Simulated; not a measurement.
# SnF2N2H4As, r2SCAN: a self-consistent calculation at fixed positions

Program: an electronic-structure code (development build), plane waves with its own PAW datasets. The cell is a crystal's, with a point defect. It was generated, and needn't be a real material.

## Input

Lengths are in Å, energies in eV and positions fractional. Keys for the starting density, mixing and convergence are left out.

```yaml
crystal:
  lattice:
    - [-0.013345, 3.479325, -0.009388]
    - [5.617505, -1.761625, -0.00793]
    - [1.444099, 0.008415, -5.211254]
  atoms:
    - { symbol: Sn, position: [0.00277, 0.017866, 0.987567] }
    - { symbol: F, position: [0.876423, 0.775141, 0.735022] }
    - { symbol: F, position: [0.112245, 0.243585, 0.242064] }
    - { symbol: "N", position: [0.596959, 0.232657, 0.740283] }
    - { symbol: "N", position: [0.382536, 0.779324, 0.215811] }
    - { symbol: H, position: [0.611183, 0.236835, 0.55543] }
    - { symbol: H, position: [0.411246, 0.780707, 0.422081] }
    - { symbol: H, position: [0.751183, 0.410223, 0.775598] }
    - { symbol: H, position: [0.309693, 0.587979, 0.23006] }
    - { symbol: As, position: [0.852756, 0.579406, 0.433481] }
kpoints:
  mp_grid: { grid: [5, 4, 4], shift: [0.5, 0.5, 0.5] }
magnetization:
  spin_polarized: false
scf:
  occupations: { method: methfessel_paxton, width: 0.1262 }
  lower_state_search: "off"
hamiltonian:
  pseudopotentials: { kind: paw }
  xc: r2scan
total_charge: 1
basis:
  ecutwfc: 500
```

## Result

- Free energy: -13358.4910 eV per cell, -1335.8491 eV per atom (its zero depends on the PAW datasets)
- Energy extrapolated to zero smearing: -13358.4911 eV per cell
- Valence electrons: 56
- k-points at the start of the run: 40
- Spin: not polarised

Electrons near each atom are the smooth valence density's integral over a sphere (radii in Å: Sn 1.40, F 0.96, N 1.02, H 0.66, As 1.40). The spheres may overlap, only waves up to 11 Å⁻¹ are summed, and the values aren't ionic charges.

| Atom | Electrons |
|---|---|
| Sn 1 | 12.10 |
| F 2 | 6.66 |
| F 3 | 6.67 |
| N 4 | 5.21 |
| N 5 | 5.19 |
| H 6 | 1.01 |
| H 7 | 0.80 |
| H 8 | 0.86 |
| H 9 | 0.90 |
| As 10 | 14.06 |

Long-wave Fourier components of the smooth valence density, as its integral over the cell times exp(-iG·r), in electrons:

| h k l | d, Å | Re | Im |
|---|---|---|---|
| 0 1 0 | 5.404 | 1.42 | 4.62 |
| 0 0 1 | 5.208 | -1.33 | -4.27 |
| 0 1 1 | 4.386 | 19.0 | -0.57 |
| 0 1 -1 | 3.329 | 17.9 | -10.1 |
| 1 -1 0 | 3.321 | 9.14 | -9.18 |
| 1 0 0 | 3.303 | 16.6 | 8.26 |
| 1 0 1 | 2.907 | -6.70 | -10.5 |
| 1 -1 -1 | 2.904 | 0.17 | 8.57 |
| 0 2 1 | 2.716 | -0.82 | 4.22 |
| 1 -1 1 | 2.706 | 16.9 | 11.9 |
| 0 2 0 | 2.702 | -4.30 | -7.70 |
| 1 0 -1 | 2.685 | 11.2 | -5.95 |
| 0 1 2 | 2.640 | -1.67 | -2.83 |
| 0 0 2 | 2.604 | -2.96 | 4.86 |

This state isn't known to be the ground state.
